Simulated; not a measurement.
# Na2O4Rh2, RPBE: a self-consistent calculation at fixed positions

Program: an electronic-structure code (development build), plane waves with its own PAW datasets. The cell is strained, with displaced atoms. It was generated, and needn't be a real material.

## Input

Lengths are in Å, energies in eV and positions fractional. Keys for the starting density, mixing and convergence are left out.

```yaml
crystal:
  lattice:
    - [4.645037, 2.561311, -0.068348]
    - [-1.571497, 2.601409, 0.024227]
    - [-0.065779, -1.725496, 4.943461]
  atoms:
    - { symbol: Na, position: [0.995336, 0.987467, 0.992021] }
    - { symbol: Na, position: [0.498546, 0.500406, 0.990058] }
    - { symbol: O, position: [0.11504, 0.358855, 0.704399] }
    - { symbol: O, position: [0.613628, 0.852827, 0.717169] }
    - { symbol: O, position: [0.373172, 0.155666, 0.30344] }
    - { symbol: O, position: [0.89446, 0.652928, 0.296141] }
    - { symbol: Rh, position: [0.263506, 0.778391, 0.516898] }
    - { symbol: Rh, position: [0.738563, 0.243429, 0.500084] }
kpoints:
  mp_grid: { grid: [4, 6, 4], shift: [0.5, 0.0, 0.5] }
magnetization:
  spin_polarized: false
scf:
  occupations: { method: fermi_dirac, width: 0.0525 }
  lower_state_search: "off"
hamiltonian:
  pseudopotentials: { kind: paw }
  xc: rpbe
basis:
  ecutwfc: 420
```

## Result

- Free energy: -18073.2725 eV per cell, -2259.1591 eV per atom (its zero depends on the PAW datasets)
- Energy extrapolated to zero smearing: -18073.2725 eV per cell
- Valence electrons: 76
- k-points at the start of the run: 48
- Spin: not polarised

Electrons near each atom are the smooth valence density's integral over a sphere (radii in Å: Na 1.40, O 0.95, Rh 1.40). The spheres may overlap, only waves up to 11 Å⁻¹ are summed, and the values aren't ionic charges.

| Atom | Electrons |
|---|---|
| Na 1 | 8.69 |
| Na 2 | 8.69 |
| O 3 | 5.75 |
| O 4 | 5.79 |
| O 5 | 5.77 |
| O 6 | 5.70 |
| Rh 7 | 17.05 |
| Rh 8 | 16.75 |

Long-wave Fourier components of the smooth valence density, as the integral over the cell of the density times exp(-iG·r), in electrons:

| h k l | d, Å | Re | Im |
|---|---|---|---|
| 1 0 0 | 5.193 | -1.75 | -0.40 |
| 0 0 1 | 4.942 | -18.3 | 2.57 |
| 1 0 -1 | 4.003 | 0.85 | 1.43 |
| 1 0 1 | 3.268 | 2.33 | -0.14 |
| 0 1 0 | 2.915 | 2.07 | 0.45 |
| 0 1 -1 | 2.890 | -0.85 | 1.02 |
| 1 -1 0 | 2.650 | -4.97 | -1.34 |
| 2 0 0 | 2.597 | -4.10 | 0.66 |
| 1 1 -1 | 2.552 | -4.82 | 0.43 |
| 2 0 -1 | 2.515 | 14.9 | -0.17 |
| 1 -1 1 | 2.499 | 15.0 | 0.54 |
| 0 0 2 | 2.471 | 16.5 | 0.38 |
| 1 1 0 | 2.446 | 14.4 | -0.22 |
| 1 0 -2 | 2.428 | 0.27 | 0.76 |

This state isn't known to be the ground state.
